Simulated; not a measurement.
# Ti4P8, r2SCAN: a self-consistent calculation at fixed positions

Program: an electronic-structure code (development build), plane waves with its own PAW datasets. The cell is a known structure type with other elements put in, then strained and with its atoms displaced. It was generated, and needn't be a real material.

## Input

Lengths are in Å, energies in eV and positions fractional. Keys for the starting density, mixing and convergence are left out.

```yaml
crystal:
  lattice:
    - [0.077502, 6.249198, 0.139067]
    - [4.133574, -1.509064, -0.021039]
    - [-0.688561, 1.411736, -6.565161]
  atoms:
    - { symbol: Ti, position: [0.4087, 0.43749, 0.711721], spin: 1.0 }
    - { symbol: Ti, position: [0.911965, 0.375209, 0.691638], spin: -1.0 }
    - { symbol: Ti, position: [0.114725, 0.606597, 0.280899], spin: 1.0 }
    - { symbol: Ti, position: [0.587192, 0.589741, 0.276649], spin: -1.0 }
    - { symbol: P, position: [0.046769, 0.237017, 0.955832] }
    - { symbol: P, position: [0.603851, 0.289608, 0.980204] }
    - { symbol: P, position: [0.41351, 0.779759, 0.023908] }
    - { symbol: P, position: [0.966286, 0.714895, 0.001684] }
    - { symbol: P, position: [0.302034, 0.790229, 0.633368] }
    - { symbol: P, position: [0.785934, 0.772612, 0.608407] }
    - { symbol: P, position: [0.186244, 0.225879, 0.391857] }
    - { symbol: P, position: [0.703384, 0.21147, 0.371203] }
kpoints:
  mp_grid: { grid: [3, 4, 3], shift: [0.0, 0.5, 0.0] }
magnetization:
  spin_polarized: true
scf:
  occupations: { method: cold, width: 0.013 }
hamiltonian:
  pseudopotentials: { kind: paw }
  xc: r2scan
basis:
  ecutwfc: 500
```

## Result

- Free energy: -16094.8789 eV per cell, -1341.2399 eV per atom (its zero depends on the PAW datasets)
- Energy extrapolated to zero smearing: -16094.8789 eV per cell
- Valence electrons: 88
- k-points at the start of the run: 18
- Spin: collinear
- Total spin moment of the cell: about -0.1 μB

Electrons near each atom are the smooth valence density's integral over a sphere (radii in Å: Ti 1.40, P 1.39). The spheres may overlap, only waves up to 11 Å⁻¹ are summed, and the values aren't ionic charges. The spin moments are the program's own, from other spheres that don't overlap.

| Atom | Electrons | Spin moment, μB |
|---|---|---|
| Ti 1 | 11.64 | -0.01 |
| Ti 2 | 11.61 | 0.00 |
| Ti 3 | 11.55 | 0.00 |
| Ti 4 | 11.48 | -0.01 |
| P 5 | 4.99 | 0.00 |
| P 6 | 5.04 | -0.01 |
| P 7 | 4.95 | -0.01 |
| P 8 | 5.06 | 0.00 |
| P 9 | 4.94 | 0.00 |
| P 10 | 4.81 | 0.00 |
| P 11 | 4.91 | 0.00 |
| P 12 | 4.74 | 0.00 |

Long-wave Fourier components of the smooth valence density, as the integral over the cell of the density times exp(-iG·r), in electrons:

| h k l | d, Å | Re | Im |
|---|---|---|---|
| 0 0 1 | 6.593 | -6.06 | 0.41 |
| 1 0 0 | 5.838 | 0.17 | -1.32 |
| 1 0 1 | 4.716 | -0.90 | 0.95 |
| 0 1 0 | 4.127 | -27.8 | 0.53 |
| 1 0 -1 | 4.092 | 0.11 | -1.51 |
| 1 -1 0 | 4.007 | -1.95 | 4.14 |
| 1 -1 1 | 3.783 | -3.78 | -1.56 |
| 0 1 -1 | 3.684 | -8.33 | 1.00 |
| 0 1 1 | 3.338 | 16.8 | 1.46 |
| 0 0 2 | 3.296 | -19.2 | -2.49 |
| 1 -1 -1 | 3.151 | 1.71 | -2.50 |
| 1 0 2 | 3.063 | 3.26 | 1.85 |
| 1 1 0 | 2.964 | 5.07 | -1.50 |
| 2 0 0 | 2.919 | 9.08 | -1.35 |

This state isn't known to be the ground state.
